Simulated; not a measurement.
# Ni2LiSn, PBE with spin-orbit coupling: a self-consistent calculation at fixed positions

Program: an electronic-structure code (development build), plane waves with its own PAW datasets. The cell is strained, with displaced atoms. It was generated, and needn't be a real material.

## Input

Lengths are in Å, energies in eV and positions fractional. Keys for the starting density, mixing and convergence are left out.

```yaml
crystal:
  lattice:
    - [-0.128081, 3.16265, 3.126901]
    - [2.963267, -0.01283, 3.01165]
    - [2.968525, 3.052657, -0.018088]
  atoms:
    - { symbol: Ni, position: [0.182886, 0.254713, 0.335235] }
    - { symbol: Ni, position: [0.787741, 0.705708, 0.734105] }
    - { symbol: Li, position: [0.518406, 0.456198, 0.497912] }
    - { symbol: Sn, position: [0.967692, 0.03236, 0.041816] }
kpoints:
  mp_grid: { grid: [5, 5, 5], shift: [0.5, 0.5, 0.5] }
magnetization:
  noncollinear: true
  spin_orbit: true
scf:
  occupations: { method: fermi_dirac }
hamiltonian:
  pseudopotentials: { kind: paw_fr }
  xc: pbe
basis:
  ecutwfc: 420
```

## Result

- Free energy: -17911.5568 eV per cell, -4477.8892 eV per atom (its zero depends on the PAW datasets)
- Energy extrapolated to zero smearing: -17911.5148 eV per cell
- Valence electrons: 53
- k-points at the start of the run: 63
- Spin: spinor wavefunctions, with every site's spin moment under 0.01 μB

Electrons near each atom are the smooth valence density's integral over a sphere (radii in Å: Ni 1.38, Li 1.40, Sn 1.40). The spheres may overlap, only waves up to 11 Å⁻¹ are summed, and the values aren't ionic charges.

| Atom | Electrons |
|---|---|
| Ni 1 | 17.60 |
| Ni 2 | 17.66 |
| Li 3 | 3.05 |
| Sn 4 | 12.52 |

Long-wave Fourier components of the smooth valence density, as its integral over the cell times exp(-iG·r), in electrons:

| h k l | d, Å | Re | Im |
|---|---|---|---|
| 1 0 0 | 3.685 | 16.9 | 3.06 |
| 0 0 1 | 3.515 | -2.12 | -0.44 |
| 0 1 0 | 3.506 | 2.56 | -2.99 |
| 1 1 1 | 3.485 | 11.0 | -2.75 |
| 1 0 1 | 3.111 | -17.2 | 2.78 |
| 1 1 0 | 3.075 | -16.3 | -5.56 |
| 0 1 1 | 3.026 | -15.1 | -0.90 |
| 2 1 1 | 2.221 | 29.7 | 1.76 |
| 1 -1 0 | 2.213 | 26.9 | 1.10 |
| 1 0 -1 | 2.204 | 24.0 | 7.94 |
| 0 1 -1 | 2.155 | 27.8 | 8.11 |
| 1 1 2 | 2.128 | 25.6 | -6.82 |
| 1 2 1 | 2.112 | 27.1 | 0.73 |
| 2 0 1 | 1.914 | -3.32 | 1.24 |

This state isn't known to be the ground state.
